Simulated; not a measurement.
# Ag5Ba2LaS6, PBE: a self-consistent calculation at fixed positions

Program: an electronic-structure code (development build), plane waves with its own PAW datasets. The cell is strained, with displaced atoms. It was generated, and needn't be a real material.

## Input

Lengths are in Å, energies in eV and positions fractional. Keys for the starting density, mixing and convergence are left out.

```yaml
crystal:
  lattice:
    - [-0.042168, 4.01117, 0.04574]
    - [6.797644, -2.074929, -0.030566]
    - [0.928537, -0.130226, -10.821082]
  atoms:
    - { symbol: Ag, position: [0.017256, 0.034983, 0.757872] }
    - { symbol: Ag, position: [0.000303, 0.959929, 0.254542] }
    - { symbol: Ag, position: [0.971425, 0.00366, 0.007187] }
    - { symbol: Ba, position: [0.228693, 0.496994, 0.287924] }
    - { symbol: Ba, position: [0.761954, 0.491877, 0.702322] }
    - { symbol: La, position: [0.48894, 0.012705, 0.495302] }
    - { symbol: S, position: [0.149775, 0.3239, 0.9065] }
    - { symbol: S, position: [0.835282, 0.693424, 0.105449] }
    - { symbol: S, position: [0.133393, 0.259147, 0.545411] }
    - { symbol: S, position: [0.884203, 0.755482, 0.448159] }
    - { symbol: Ag, position: [0.364601, 0.706118, 0.962483] }
    - { symbol: Ag, position: [0.660041, 0.301978, 0.032328] }
    - { symbol: S, position: [0.423636, 0.827274, 0.754335] }
    - { symbol: S, position: [0.573447, 0.176534, 0.251481] }
kpoints:
  mp_grid: { grid: [5, 3, 2], shift: [0.0, 0.0, 0.5] }
magnetization:
  spin_polarized: false
scf:
  occupations: { method: fermi_dirac }
  lower_state_search: "off"
hamiltonian:
  pseudopotentials: { kind: paw }
  xc: pbe
basis:
  ecutwfc: 420
```

## Result

- Free energy: -61527.2476 eV per cell, -4394.8034 eV per atom (its zero depends on the PAW datasets)
- Energy extrapolated to zero smearing: -61527.2473 eV per cell
- Valence electrons: 162
- k-points at the start of the run: 15
- Spin: not polarised

Electrons near each atom are the smooth valence density's integral over a sphere (radii in Å: Ag 1.40, Ba 1.40, La 1.40, S 1.32). The spheres may overlap, only waves up to 11 Å⁻¹ are summed, and the values aren't ionic charges.

| Atom | Electrons |
|---|---|
| Ag 1 | 18.20 |
| Ag 2 | 18.32 |
| Ag 3 | 18.37 |
| Ba 4 | 7.43 |
| Ba 5 | 7.41 |
| La 6 | 8.38 |
| S 7 | 5.56 |
| S 8 | 5.57 |
| S 9 | 5.49 |
| S 10 | 5.51 |
| Ag 11 | 18.23 |
| Ag 12 | 18.23 |
| S 13 | 5.54 |
| S 14 | 5.55 |

Long-wave Fourier components of the smooth valence density, as the integral over the cell of the density times exp(-iG·r), in electrons:

| h k l | d, Å | Re | Im |
|---|---|---|---|
| 0 0 1 | 10.818 | 38.1 | -1.27 |
| 0 1 0 | 6.750 | 34.4 | -0.64 |
| 0 1 1 | 5.963 | 0.61 | -0.48 |
| 0 1 -1 | 5.517 | -0.22 | 1.30 |
| 0 0 2 | 5.409 | 10.7 | 2.26 |
| 0 1 2 | 4.411 | -21.7 | 0.20 |
| 0 1 -2 | 4.054 | -1.69 | -3.69 |
| 1 -1 0 | 3.864 | 22.3 | 1.17 |
| 1 0 0 | 3.824 | 24.1 | 1.80 |
| 1 -1 -1 | 3.693 | 12.1 | 6.24 |
| 1 0 1 | 3.609 | 6.68 | 2.63 |
| 0 0 3 | 3.606 | 30.3 | -0.59 |
| 1 0 -1 | 3.602 | -4.77 | 5.75 |
| 1 -1 1 | 3.586 | -8.47 | 4.59 |

This state isn't known to be the ground state.
